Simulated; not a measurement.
# O3Sb2Rb2, a composed functional: a self-consistent calculation at fixed positions

Program: an electronic-structure code (development build), plane waves with its own PAW datasets. The cell is a known structure type with other elements put in, at an estimated volume. It was generated, and needn't be a real material.

## Input

Lengths are in Å, energies in eV and positions fractional. Keys for the starting density, mixing and convergence are left out.

```yaml
crystal:
  lattice:
    - [3.081594, 5.337476, 0.0]
    - [-3.081594, 5.337476, 0.0]
    - [0.0, -3.558314, 5.097511]
  atoms:
    - { symbol: O, position: [0.0, 0.0, 0.5] }
    - { symbol: O, position: [0.5, 0.0, 0.5] }
    - { symbol: O, position: [0.0, 0.5, 0.5] }
    - { symbol: Sb, position: [0.2351, 0.2351, 0.7053] }
    - { symbol: Sb, position: [0.7649, 0.7649, 0.2947] }
    - { symbol: Rb, position: [0.0, 0.0, 0.0] }
    - { symbol: Rb, position: [0.5, 0.5, 0.5] }
kpoints:
  mp_grid: { grid: [2, 2, 2], shift: [0, 0, 0] }
magnetization:
  spin_polarized: false
scf:
  occupations: { method: cold, width: 0.0343 }
hamiltonian:
  pseudopotentials: { kind: paw }
  xc: { exchange: pbesol, correlation: pbesol, exx: { coeff: 0.399 } }
basis:
  ecutwfc: 420
```

## Result

The hybrid ran on the mesh above. Its free energy and density were then corrected to a 4×4×4 mesh, by adding the change that a PBEsol run showed between the two meshes.

- Free energy: -21072.9045 eV per cell, -3010.4149 eV per atom (its zero depends on the PAW datasets)
- Valence electrons: 66
- k-points at the start of the run: 4
- Spin: not polarised

Electrons near each atom are the smooth valence density's integral over a sphere (radii in Å: O 0.95, Sb 1.40, Rb 1.40). The spheres may overlap, only waves up to 11 Å⁻¹ are summed, and the values aren't ionic charges.

| Atom | Electrons |
|---|---|
| O 1 | 5.70 |
| O 2 | 5.70 |
| O 3 | 5.70 |
| Sb 4 | 13.14 |
| Sb 5 | 13.14 |
| Rb 6 | 7.47 |
| Rb 7 | 7.47 |

Long-wave Fourier components of the smooth valence density, as its integral over the cell times exp(-iG·r), in electrons:

| h k l | d, Å | Re | Im |
|---|---|---|---|
| 0 0 1 | 5.098 | -23.1 | 0.00 |
| 1 0 0 | 5.039 | 7.70 | 0.00 |
| 0 1 0 | 5.039 | 7.70 | 0.00 |
| 1 1 -1 | 5.039 | 7.70 | 0.00 |
| 1 1 0 | 4.377 | -15.4 | 0.00 |
| 1 0 -1 | 4.377 | -15.4 | 0.00 |
| 0 1 -1 | 4.377 | -15.4 | 0.00 |
| 0 1 1 | 3.108 | 20.9 | 0.00 |
| 1 0 1 | 3.108 | 20.9 | 0.00 |
| 1 1 -2 | 3.108 | 20.9 | 0.00 |
| 2 1 -1 | 3.082 | 21.9 | 0.00 |
| 1 2 -1 | 3.082 | 21.9 | 0.00 |
| 1 -1 0 | 3.082 | 21.9 | 0.00 |
| 1 0 -2 | 2.654 | 10.8 | 0.00 |

This state isn't known to be the ground state.
